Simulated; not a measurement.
# Bi3CuTe4S2, r2SCAN: a self-consistent calculation at fixed positions

Program: an electronic-structure code (development build), plane waves with its own PAW datasets. The cell is a crystal's, with a point defect. It was generated, and needn't be a real material.

## Input

Lengths are in Å, energies in eV and positions fractional. Keys for the starting density, mixing and convergence are left out.

```yaml
crystal:
  lattice:
    - [0.900918, -6.20478, 3.625766]
    - [0.820199, -1.932924, -3.587348]
    - [9.873271, 0.012168, 0.119398]
  atoms:
    - { symbol: Bi, position: [0.318015, 0.855782, 0.156789] }
    - { symbol: Cu, position: [0.827335, 0.401979, 0.181007] }
    - { symbol: Bi, position: [0.241885, 0.645802, 0.798372] }
    - { symbol: Bi, position: [0.679285, 0.087731, 0.810293] }
    - { symbol: Te, position: [0.095869, 0.374832, 0.355673] }
    - { symbol: Te, position: [0.588045, 0.773919, 0.380301] }
    - { symbol: Te, position: [0.388941, 0.208215, 0.60978] }
    - { symbol: Te, position: [0.915193, 0.66663, 0.60784] }
    - { symbol: S, position: [0.018864, 0.011499, 0.973466] }
    - { symbol: S, position: [0.473624, 0.488339, 0.041909] }
kpoints:
  mp_grid: { grid: [3, 5, 2], shift: [0.0, 0.0, 0.5] }
magnetization:
  spin_polarized: false
scf:
  occupations: { method: fermi_dirac, width: 0.093 }
  lower_state_search: "off"
hamiltonian:
  pseudopotentials: { kind: paw }
  xc: r2scan
basis:
  ecutwfc: 500
```

## Result

- Free energy: -73653.7591 eV per cell, -7365.3759 eV per atom (its zero depends on the PAW datasets)
- Energy extrapolated to zero smearing: -73653.6686 eV per cell
- Valence electrons: 140
- k-points at the start of the run: 15
- Spin: not polarised

Electrons near each atom are the smooth valence density's integral over a sphere (radii in Å: Bi 1.40, Cu 1.40, Te 1.40, S 1.32). The spheres may overlap, only waves up to 11 Å⁻¹ are summed, and the values aren't ionic charges.

| Atom | Electrons |
|---|---|
| Bi 1 | 12.90 |
| Cu 2 | 17.95 |
| Bi 3 | 12.74 |
| Bi 4 | 12.65 |
| Te 5 | 14.09 |
| Te 6 | 13.99 |
| Te 7 | 14.12 |
| Te 8 | 13.98 |
| S 9 | 5.15 |
| S 10 | 5.44 |

Long-wave Fourier components of the smooth valence density, as its integral over the cell times exp(-iG·r), in electrons:

| h k l | d, Å | Re | Im |
|---|---|---|---|
| 0 0 1 | 9.614 | -8.03 | -5.86 |
| 1 0 0 | 7.178 | -0.84 | -1.20 |
| 1 0 1 | 6.159 | 5.52 | -5.43 |
| 1 0 -1 | 5.416 | -6.51 | 6.00 |
| 0 0 2 | 4.807 | -21.9 | -9.60 |
| 1 0 2 | 4.266 | -2.39 | -6.08 |
| 0 1 0 | 4.082 | -13.7 | 2.91 |
| 0 1 1 | 4.042 | 2.88 | 12.0 |
| 1 0 -2 | 3.768 | -3.49 | -0.16 |
| 1 -1 0 | 3.601 | -24.6 | 1.24 |
| 2 0 0 | 3.589 | -7.67 | 12.4 |
| 1 1 1 | 3.556 | -11.5 | -3.81 |
| 0 1 -1 | 3.525 | 7.07 | -15.5 |
| 2 0 1 | 3.520 | -18.3 | 1.06 |

This state isn't known to be the ground state.
